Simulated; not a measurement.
# HgAs2O6, PBE: a self-consistent calculation at fixed positions

Program: an electronic-structure code (development build), plane waves with its own PAW datasets. The cell is strained, with displaced atoms. It was generated, and needn't be a real material.

## Input

Lengths are in Å, energies in eV and positions fractional. Keys for the starting density, mixing and convergence are left out.

```yaml
crystal:
  lattice:
    - [4.920506, 0.024412, 0.018359]
    - [-2.439111, 4.222812, -0.008848]
    - [0.018871, 0.000394, 5.090404]
  atoms:
    - { symbol: Hg, position: [0.994468, 0.986563, 0.02948] }
    - { symbol: As, position: [0.340364, 0.638505, 0.535782] }
    - { symbol: As, position: [0.699239, 0.356771, 0.499171] }
    - { symbol: O, position: [0.374209, 0.006529, 0.271142] }
    - { symbol: O, position: [0.988056, 0.382296, 0.309372] }
    - { symbol: O, position: [0.651599, 0.624567, 0.324577] }
    - { symbol: O, position: [0.967259, 0.57537, 0.714356] }
    - { symbol: O, position: [0.664903, 0.033836, 0.679119] }
    - { symbol: O, position: [0.382509, 0.373051, 0.704254] }
kpoints:
  mp_grid: { grid: [4, 4, 4], shift: [0.0, 0.0, 0.0] }
magnetization:
  spin_polarized: false
scf:
  occupations: { method: fermi_dirac, width: 0.0157 }
  lower_state_search: "off"
hamiltonian:
  pseudopotentials: { kind: paw }
  xc: pbe
basis:
  ecutwfc: 420
```

## Result

- Free energy: -26921.6451 eV per cell, -2991.2939 eV per atom (its zero depends on the PAW datasets)
- Energy extrapolated to zero smearing: -26921.6451 eV per cell
- Valence electrons: 86
- k-points at the start of the run: 36
- Spin: not polarised

Electrons near each atom are the smooth valence density's integral over a sphere (radii in Å: Hg 1.40, As 1.40, O 0.95). The spheres may overlap, only waves up to 11 Å⁻¹ are summed, and the values aren't ionic charges.

| Atom | Electrons |
|---|---|
| Hg 1 | 18.37 |
| As 2 | 15.71 |
| As 3 | 17.54 |
| O 4 | 5.58 |
| O 5 | 5.87 |
| O 6 | 5.87 |
| O 7 | 5.89 |
| O 8 | 5.76 |
| O 9 | 5.88 |

Long-wave Fourier components of the smooth valence density, as the integral over the cell of the density times exp(-iG·r), in electrons:

| h k l | d, Å | Re | Im |
|---|---|---|---|
| 0 0 1 | 5.090 | -18.5 | -0.30 |
| 1 0 0 | 4.273 | 2.65 | 4.77 |
| 1 -1 0 | 4.236 | 0.62 | -0.70 |
| 0 1 0 | 4.235 | -4.85 | -1.45 |
| 1 0 1 | 3.283 | 23.6 | -6.64 |
| 1 -1 1 | 3.266 | 18.4 | -5.17 |
| 1 0 -1 | 3.262 | 21.6 | -0.02 |
| 0 1 1 | 3.256 | 28.1 | -3.33 |
| 0 1 -1 | 3.255 | 27.5 | 7.45 |
| 1 -1 -1 | 3.246 | 25.8 | -0.04 |
| 0 0 2 | 2.545 | 8.47 | -7.63 |
| 2 -1 0 | 2.460 | 15.3 | -4.30 |
| 1 1 0 | 2.459 | 15.9 | -1.28 |
| 1 -2 0 | 2.438 | 17.4 | -4.17 |

This state isn't known to be the ground state.
